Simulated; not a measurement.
# BaMgB2O6, PBE: a self-consistent calculation at fixed positions

Program: an electronic-structure code (development build), plane waves with its own PAW datasets. The cell is a known structure type with other elements put in, then strained and with its atoms displaced. It was generated, and needn't be a real material.

## Input

Lengths are in Å, energies in eV and positions fractional. Keys for the starting density, mixing and convergence are left out.

```yaml
crystal:
  lattice:
    - [2.602707, 4.474984, -0.04431]
    - [-2.592205, 4.468921, -0.022694]
    - [-2.61922, 1.445533, 5.68232]
  atoms:
    - { symbol: Ba, position: [0.010614, 0.989246, 0.012879] }
    - { symbol: Mg, position: [0.487234, 0.009608, 0.489279] }
    - { symbol: B, position: [0.75493, 0.465772, 0.30691] }
    - { symbol: B, position: [0.220091, 0.543119, 0.685873] }
    - { symbol: O, position: [0.076476, 0.306683, 0.280402] }
    - { symbol: O, position: [0.655946, 0.76927, 0.294062] }
    - { symbol: O, position: [0.574236, 0.360922, 0.283223] }
    - { symbol: O, position: [0.905171, 0.722709, 0.705796] }
    - { symbol: O, position: [0.344603, 0.225935, 0.700602] }
    - { symbol: O, position: [0.419805, 0.669923, 0.69885] }
kpoints:
  mp_grid: { grid: [4, 5, 3], shift: [0.5, 0.0, 0.5] }
magnetization:
  spin_polarized: false
scf:
  occupations: { method: fermi_dirac }
  lower_state_search: "off"
hamiltonian:
  pseudopotentials: { kind: paw }
  xc: pbe
basis:
  ecutwfc: 420
```

## Result

- Free energy: -11596.6335 eV per cell, -1159.6633 eV per atom (its zero depends on the PAW datasets)
- Energy extrapolated to zero smearing: -11596.5099 eV per cell
- Valence electrons: 62
- k-points at the start of the run: 30
- Spin: not polarised

Electrons near each atom are the smooth valence density's integral over a sphere (radii in Å: Ba 1.40, Mg 1.40, B 1.15, O 0.95). The spheres may overlap, only waves up to 11 Å⁻¹ are summed, and the values aren't ionic charges.

| Atom | Electrons |
|---|---|
| Ba 1 | 7.29 |
| Mg 2 | 10.20 |
| B 3 | 5.26 |
| B 4 | 4.54 |
| O 5 | 5.69 |
| O 6 | 5.80 |
| O 7 | 5.85 |
| O 8 | 5.69 |
| O 9 | 5.76 |
| O 10 | 5.68 |

Long-wave Fourier components of the smooth valence density, as its integral over the cell times exp(-iG·r), in electrons:

| h k l | d, Å | Re | Im |
|---|---|---|---|
| 0 0 1 | 5.682 | -12.2 | -1.54 |
| 1 1 0 | 4.341 | -9.87 | -0.74 |
| 0 1 1 | 4.339 | -8.64 | 0.95 |
| 1 0 0 | 4.332 | -8.41 | -0.62 |
| 1 0 -1 | 4.001 | 4.18 | 0.23 |
| 0 1 0 | 3.971 | 2.69 | 0.78 |
| 1 1 1 | 3.936 | 5.09 | -0.12 |
| 1 1 -1 | 3.108 | 20.8 | 0.27 |
| 0 1 2 | 3.090 | 21.3 | 0.05 |
| 1 0 1 | 3.071 | 21.4 | 0.75 |
| 0 0 2 | 2.841 | -13.9 | -1.36 |
| 1 0 -2 | 2.736 | 5.07 | -0.14 |
| 0 1 -1 | 2.715 | 5.01 | -1.13 |
| 1 1 2 | 2.692 | 5.01 | -0.86 |

This state isn't known to be the ground state.
